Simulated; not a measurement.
# K3Ga2O8, r2SCAN: a self-consistent calculation at fixed positions

Program: an electronic-structure code (development build), plane waves with its own PAW datasets. The cell is a known structure type with other elements put in, then strained and with its atoms displaced. It was generated, and needn't be a real material.

## Input

Lengths are in Å, energies in eV and positions fractional. Keys for the starting density, mixing and convergence are left out.

```yaml
crystal:
  lattice:
    - [5.446186, -0.020054, 0.004951]
    - [-2.74046, 4.79627, -0.039764]
    - [-2.722698, 1.55167, 6.836341]
  atoms:
    - { symbol: K, position: [0.020257, 0.013493, 0.00825] }
    - { symbol: K, position: [0.219612, 0.821393, 0.610584] }
    - { symbol: K, position: [0.813608, 0.208357, 0.390863] }
    - { symbol: Ga, position: [0.41753, 0.584206, 0.227695] }
    - { symbol: Ga, position: [0.591365, 0.411285, 0.788605] }
    - { symbol: O, position: [0.343097, 0.653964, 0.019214] }
    - { symbol: O, position: [0.672247, 0.355237, 0.003256] }
    - { symbol: O, position: [0.281496, 0.709292, 0.30933] }
    - { symbol: O, position: [0.274662, 0.265752, 0.287985] }
    - { symbol: O, position: [0.746628, 0.714791, 0.309855] }
    - { symbol: O, position: [0.710897, 0.277811, 0.699928] }
    - { symbol: O, position: [0.292315, 0.286616, 0.692118] }
    - { symbol: O, position: [0.704494, 0.711346, 0.691456] }
kpoints:
  mp_grid: { grid: [4, 4, 3], shift: [0.0, 0.5, 0.5] }
magnetization:
  spin_polarized: false
scf:
  occupations: { method: fermi_dirac }
  lower_state_search: "off"
hamiltonian:
  pseudopotentials: { kind: paw }
  xc: r2scan
basis:
  ecutwfc: 500
```

## Result

- Free energy: -16726.4404 eV per cell, -1286.6493 eV per atom (its zero depends on the PAW datasets)
- Energy extrapolated to zero smearing: -16726.1900 eV per cell
- Valence electrons: 101
- k-points at the start of the run: 24
- Spin: not polarised

Electrons near each atom are the smooth valence density's integral over a sphere (radii in Å: K 1.40, Ga 1.40, O 0.95). The spheres may overlap, only waves up to 11 Å⁻¹ are summed, and the values aren't ionic charges.

| Atom | Electrons |
|---|---|
| K 1 | 7.86 |
| K 2 | 7.87 |
| K 3 | 7.88 |
| Ga 4 | 18.36 |
| Ga 5 | 18.91 |
| O 6 | 5.90 |
| O 7 | 5.84 |
| O 8 | 5.68 |
| O 9 | 5.83 |
| O 10 | 5.76 |
| O 11 | 5.67 |
| O 12 | 5.93 |
| O 13 | 5.87 |

Long-wave Fourier components of the smooth valence density, as its integral over the cell times exp(-iG·r), in electrons:

| h k l | d, Å | Re | Im |
|---|---|---|---|
| 0 0 1 | 6.851 | 0.19 | -1.52 |
| 0 1 0 | 4.677 | -19.7 | -1.32 |
| 1 -1 -1 | 4.617 | -18.2 | 0.18 |
| 1 0 0 | 4.593 | -19.3 | -0.50 |
| 1 -1 0 | 4.326 | 13.1 | -1.65 |
| 0 1 1 | 4.313 | 8.17 | -0.74 |
| 1 0 -1 | 4.298 | 9.79 | 2.30 |
| 0 1 -1 | 3.530 | -16.1 | -2.17 |
| 1 -1 -2 | 3.471 | -14.8 | 1.21 |
| 1 0 1 | 3.465 | -15.2 | -2.10 |
| 0 0 2 | 3.425 | -22.6 | -0.66 |
| 1 -1 1 | 3.122 | 29.1 | -1.98 |
| 1 0 -2 | 3.109 | 29.0 | -1.02 |
| 0 1 2 | 3.094 | 26.1 | -1.38 |

This state isn't known to be the ground state.
